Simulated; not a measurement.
# Si2LaBi2, a composed functional: a self-consistent calculation at fixed positions

Program: an electronic-structure code (development build), plane waves with its own PAW datasets. The cell is a known structure type with other elements put in, at an estimated volume. It was generated, and needn't be a real material.

## Input

Lengths are in Å, energies in eV and positions fractional. Keys for the starting density, mixing and convergence are left out.

```yaml
crystal:
  lattice:
    - [0.0, 4.480667, 0.0]
    - [4.480667, 0.0, 0.0]
    - [2.240333, 2.240333, -5.744583]
  atoms:
    - { symbol: Si, position: [0.378, 0.378, 0.244] }
    - { symbol: Si, position: [0.622, 0.622, 0.756] }
    - { symbol: La, position: [0.0, 0.0, 0.0] }
    - { symbol: Bi, position: [0.75, 0.25, 0.5] }
    - { symbol: Bi, position: [0.25, 0.75, 0.5] }
kpoints:
  mp_grid: { grid: [4, 4, 3], shift: [0.5, 0.5, 0.5] }
magnetization:
  spin_polarized: false
scf:
  occupations: { method: gaussian, width: 0.0732 }
  lower_state_search: "off"
hamiltonian:
  pseudopotentials: { kind: paw }
  xc: { exchange: r2scan, correlation: pbe }
basis:
  ecutwfc: 500
```

## Result

- Free energy: -32357.8711 eV per cell, -6471.5742 eV per atom (its zero depends on the PAW datasets)
- Energy extrapolated to zero smearing: -32357.8649 eV per cell
- Valence electrons: 49
- k-points at the start of the run: 16
- Spin: not polarised

Electrons near each atom are the smooth valence density's integral over a sphere (radii in Å: Si 1.40, La 1.40, Bi 1.40). The spheres may overlap, only waves up to 11 Å⁻¹ are summed, and the values aren't ionic charges.

| Atom | Electrons |
|---|---|
| Si 1 | 3.45 |
| Si 2 | 3.45 |
| La 3 | 8.17 |
| Bi 4 | 13.11 |
| Bi 5 | 13.11 |

Long-wave Fourier components of the smooth valence density, as its integral over the cell times exp(-iG·r), in electrons:

| h k l | d, Å | Re | Im |
|---|---|---|---|
| 0 0 1 | 5.745 | -16.3 | 0.00 |
| 0 1 0 | 4.174 | 3.07 | 0.00 |
| 0 1 1 | 4.174 | 3.04 | 0.00 |
| 1 0 0 | 4.174 | 3.07 | 0.00 |
| 1 0 1 | 4.174 | 3.04 | 0.00 |
| 1 1 1 | 3.168 | -9.91 | 0.00 |
| 1 -1 0 | 3.168 | -9.97 | 0.00 |
| 0 1 2 | 2.911 | 5.05 | 0.00 |
| 1 0 2 | 2.911 | 5.05 | 0.00 |
| 0 1 -1 | 2.911 | 5.06 | 0.00 |
| 1 0 -1 | 2.911 | 5.06 | 0.00 |
| 0 0 2 | 2.872 | 16.9 | 0.00 |
| 1 1 2 | 2.774 | 17.9 | 0.00 |
| 1 1 0 | 2.774 | 17.9 | 0.00 |

This state isn't known to be the ground state.
